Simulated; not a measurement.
# BeTe3, r2SCAN: a self-consistent calculation at fixed positions

Program: an electronic-structure code (development build), plane waves with its own PAW datasets. The cell is a known structure type with other elements put in, at an estimated volume. It was generated, and needn't be a real material.

## Input

Lengths are in Å, energies in eV and positions fractional. Keys for the starting density, mixing and convergence are left out.

```yaml
crystal:
  lattice:
    - [4.242197, 2.449237, 1.724682]
    - [-4.242197, 2.449237, 1.724682]
    - [0.0, -4.898464, 1.724682]
  atoms:
    - { symbol: Be, position: [0.0, 0.0, 0.0] }
    - { symbol: Te, position: [0.5085, 0.0069, 0.5085] }
    - { symbol: Te, position: [0.5085, 0.5085, 0.0069] }
    - { symbol: Te, position: [0.0069, 0.5085, 0.5085] }
kpoints:
  mp_grid: { grid: [4, 4, 4], shift: [0.0, 0.0, 0.0] }
magnetization:
  spin_polarized: false
scf:
  occupations: { method: fermi_dirac }
  lower_state_search: "off"
hamiltonian:
  pseudopotentials: { kind: paw }
  xc: r2scan
basis:
  ecutwfc: 500
```

## Result

- Free energy: -21076.9081 eV per cell, -5269.2270 eV per atom (its zero depends on the PAW datasets)
- Energy extrapolated to zero smearing: -21076.8960 eV per cell
- Valence electrons: 50
- k-points at the start of the run: 13
- Spin: not polarised

Electrons near each atom are the smooth valence density's integral over a sphere (radii in Å: Be 1.31, Te 1.40). The spheres may overlap, only waves up to 11 Å⁻¹ are summed, and the values aren't ionic charges.

| Atom | Electrons |
|---|---|
| Be 1 | 1.17 |
| Te 2 | 14.05 |
| Te 3 | 14.05 |
| Te 4 | 14.05 |

Long-wave Fourier components of the smooth valence density, as its integral over the cell times exp(-iG·r), in electrons:

| h k l | d, Å | Re | Im |
|---|---|---|---|
| 1 -1 0 | 4.242 | -10.9 | 0.00 |
| 0 1 -1 | 4.242 | -10.9 | 0.00 |
| 1 0 -1 | 4.242 | -10.9 | 0.00 |
| 0 0 1 | 4.230 | -10.9 | 0.75 |
| 0 1 0 | 4.230 | -10.9 | 0.75 |
| 1 0 0 | 4.230 | -10.9 | 0.75 |
| 1 -1 1 | 2.995 | 28.4 | -1.40 |
| 1 -1 -1 | 2.995 | 28.4 | 1.40 |
| 1 1 -1 | 2.995 | 28.4 | -1.40 |
| 1 -2 1 | 2.449 | -7.61 | -0.31 |
| 2 -1 -1 | 2.449 | -7.61 | 0.31 |
| 1 1 -2 | 2.449 | -7.61 | -0.31 |
| 0 2 -1 | 2.447 | -7.61 | 0.19 |
| 0 1 -2 | 2.447 | -7.61 | -0.19 |

This state isn't known to be the ground state.
